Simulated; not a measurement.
# Si2C4Ti6, r2SCAN: a self-consistent calculation at fixed positions

Program: an electronic-structure code (development build), plane waves with its own PAW datasets. The cell is strained, with displaced atoms. It was generated, and needn't be a real material.

## Input

Lengths are in Å, energies in eV and positions fractional. Keys for the starting density, mixing and convergence are left out.

```yaml
crystal:
  lattice:
    - [1.536689, 2.681212, -0.014335]
    - [-1.584488, 2.708809, -0.009237]
    - [-0.029327, -0.078294, 17.792087]
  atoms:
    - { symbol: Si, position: [0.021462, 0.083629, 0.253847] }
    - { symbol: Si, position: [0.926371, 0.011625, 0.742321] }
    - { symbol: C, position: [0.403983, 0.312732, 0.572036] }
    - { symbol: C, position: [0.631947, 0.755034, 0.066633] }
    - { symbol: C, position: [0.329481, 0.331701, 0.919469] }
    - { symbol: C, position: [0.618936, 0.714975, 0.433111] }
    - { symbol: Ti, position: [0.256457, 0.358095, 0.131387] }
    - { symbol: Ti, position: [0.655708, 0.6738, 0.642747] }
    - { symbol: Ti, position: [0.374378, 0.367346, 0.373373] }
    - { symbol: Ti, position: [0.71099, 0.646876, 0.868175] }
    - { symbol: Ti, position: [0.962081, 0.973744, 0.00116] }
    - { symbol: Ti, position: [0.97385, 0.987993, 0.511347] }
kpoints:
  mp_grid: { grid: [7, 7, 1], shift: [0.0, 0.0, 0.5] }
magnetization:
  spin_polarized: false
scf:
  occupations: { method: fermi_dirac, width: 0.1144 }
  lower_state_search: "off"
hamiltonian:
  pseudopotentials: { kind: paw }
  xc: r2scan
basis:
  ecutwfc: 500
```

## Result

- Free energy: -17319.3436 eV per cell, -1443.2786 eV per atom (its zero depends on the PAW datasets)
- Energy extrapolated to zero smearing: -17319.2471 eV per cell
- Valence electrons: 96
- k-points at the start of the run: 25
- Spin: not polarised

Electrons near each atom are the smooth valence density's integral over a sphere (radii in Å: Si 1.40, C 1.06, Ti 1.40). The spheres may overlap, only waves up to 11 Å⁻¹ are summed, and the values aren't ionic charges.

| Atom | Electrons |
|---|---|
| Si 1 | 3.20 |
| Si 2 | 3.39 |
| C 3 | 4.05 |
| C 4 | 4.09 |
| C 5 | 4.05 |
| C 6 | 3.98 |
| Ti 7 | 11.26 |
| Ti 8 | 11.35 |
| Ti 9 | 11.35 |
| Ti 10 | 11.50 |
| Ti 11 | 11.50 |
| Ti 12 | 11.59 |

Long-wave Fourier components of the smooth valence density, as the integral over the cell of the density times exp(-iG·r), in electrons:

| h k l | d, Å | Re | Im |
|---|---|---|---|
| 0 0 1 | 17.791 | 0.01 | 1.99 |
| 0 0 2 | 8.896 | 20.2 | -1.43 |
| 0 0 3 | 5.931 | 0.86 | -0.41 |
| 0 0 4 | 4.448 | -16.3 | 0.65 |
| 0 0 5 | 3.558 | -2.24 | -0.55 |
| 0 0 6 | 2.965 | 11.7 | -5.85 |
| 0 1 0 | 2.722 | -3.36 | 2.69 |
| 1 1 0 | 2.695 | -3.16 | 4.71 |
| 0 1 -1 | 2.691 | 12.3 | -0.07 |
| 0 1 1 | 2.690 | -12.9 | 1.38 |
| 1 0 0 | 2.680 | -1.69 | 3.48 |
| 1 1 -1 | 2.668 | -17.6 | 0.39 |
| 1 1 1 | 2.661 | 6.69 | -1.11 |
| 1 0 -1 | 2.653 | 19.9 | -0.07 |

This state isn't known to be the ground state.
